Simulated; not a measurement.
# EuCo2Al8, PBE +U: a self-consistent calculation at fixed positions

Program: an electronic-structure code (development build), plane waves with its own PAW datasets. The cell is a crystal's, with a point defect. It was generated, and needn't be a real material.

## Input

Lengths are in Å, energies in eV and positions fractional. Keys for the starting density, mixing and convergence are left out.

```yaml
crystal:
  lattice:
    - [7.708951, 0.149292, -0.089324]
    - [-3.725185, 6.529541, 0.041985]
    - [-0.04427, -0.001532, 3.835022]
  atoms:
    - { symbol: Eu, position: [0.972105, 0.98464, 0.027469] }
    - { symbol: Co, position: [0.325433, 0.672332, 0.980432] }
    - { symbol: Co, position: [0.642078, 0.342846, 0.954227] }
    - { symbol: Al, position: [0.482772, 0.979252, 0.007511] }
    - { symbol: Al, position: [0.01618, 0.500072, 0.960583] }
    - { symbol: Al, position: [0.193207, 0.444283, 0.474257] }
    - { symbol: Al, position: [0.791167, 0.213602, 0.537602] }
    - { symbol: Al, position: [0.557938, 0.783887, 0.535973] }
    - { symbol: Al, position: [0.793717, 0.575901, 0.481731] }
    - { symbol: Al, position: [0.241104, 0.810163, 0.506753] }
    - { symbol: Al, position: [0.450574, 0.220099, 0.51543] }
kpoints:
  mp_grid: { grid: [3, 3, 5], shift: [0.5, 0.0, 0.5] }
magnetization:
  spin_polarized: false
scf:
  occupations: { method: fermi_dirac }
hamiltonian:
  pseudopotentials: { kind: paw }
  xc: pbe
  hubbard:
    projectors: all-electron-ortho-atomic
    sites:
      - { species: Co, l: d, u_eff: 6.9 }
      - { species: Eu, l: f, u_eff: 2.96 }
basis:
  ecutwfc: 420
```

## Result

- Free energy: -23302.0076 eV per cell, -2118.3643 eV per atom (its zero depends on the PAW datasets)
- Energy extrapolated to zero smearing: -23301.8962 eV per cell
- Valence electrons: 75
- k-points at the start of the run: 23
- Spin: not polarised

Electrons near each atom are the smooth valence density's integral over a sphere (radii in Å: Eu 1.40, Co 1.39, Al 1.40). The spheres may overlap, only waves up to 11 Å⁻¹ are summed, and the values aren't ionic charges.

| Atom | Electrons |
|---|---|
| Eu 1 | 14.65 |
| Co 2 | 17.64 |
| Co 3 | 17.20 |
| Al 4 | 2.85 |
| Al 5 | 2.66 |
| Al 6 | 2.33 |
| Al 7 | 2.25 |
| Al 8 | 2.26 |
| Al 9 | 2.16 |
| Al 10 | 2.49 |
| Al 11 | 2.41 |

Eigenvalues of the Hubbard occupation matrices (for one spin):

- Eu 1 4f: 0.01 0.01 0.01 0.25 0.99 1.00 1.00
- Co 2 3d: 0.77 0.82 0.86 0.88 0.90
- Co 3 3d: 0.80 0.81 0.84 0.85 0.90

Long-wave Fourier components of the smooth valence density, as its integral over the cell times exp(-iG·r), in electrons:

| h k l | d, Å | Re | Im |
|---|---|---|---|
| 1 0 0 | 6.769 | -4.98 | 0.42 |
| 0 1 0 | 6.600 | -3.55 | 2.65 |
| 1 -1 0 | 6.543 | -6.60 | -0.54 |
| 1 1 0 | 3.886 | 37.0 | 4.24 |
| 2 -1 0 | 3.852 | 38.5 | 10.9 |
| 0 0 1 | 3.834 | 34.8 | 4.47 |
| 1 -2 0 | 3.758 | 38.6 | 5.12 |
| 2 0 0 | 3.384 | -0.78 | 1.60 |
| 1 0 -1 | 3.366 | -2.07 | 4.76 |
| 1 -1 -1 | 3.337 | -4.10 | 3.86 |
| 0 1 -1 | 3.316 | -4.65 | 6.69 |
| 0 1 1 | 3.315 | -0.67 | -2.57 |
| 1 0 1 | 3.307 | -4.97 | -5.24 |
| 0 2 0 | 3.300 | -2.72 | 3.55 |

This state isn't known to be the ground state.
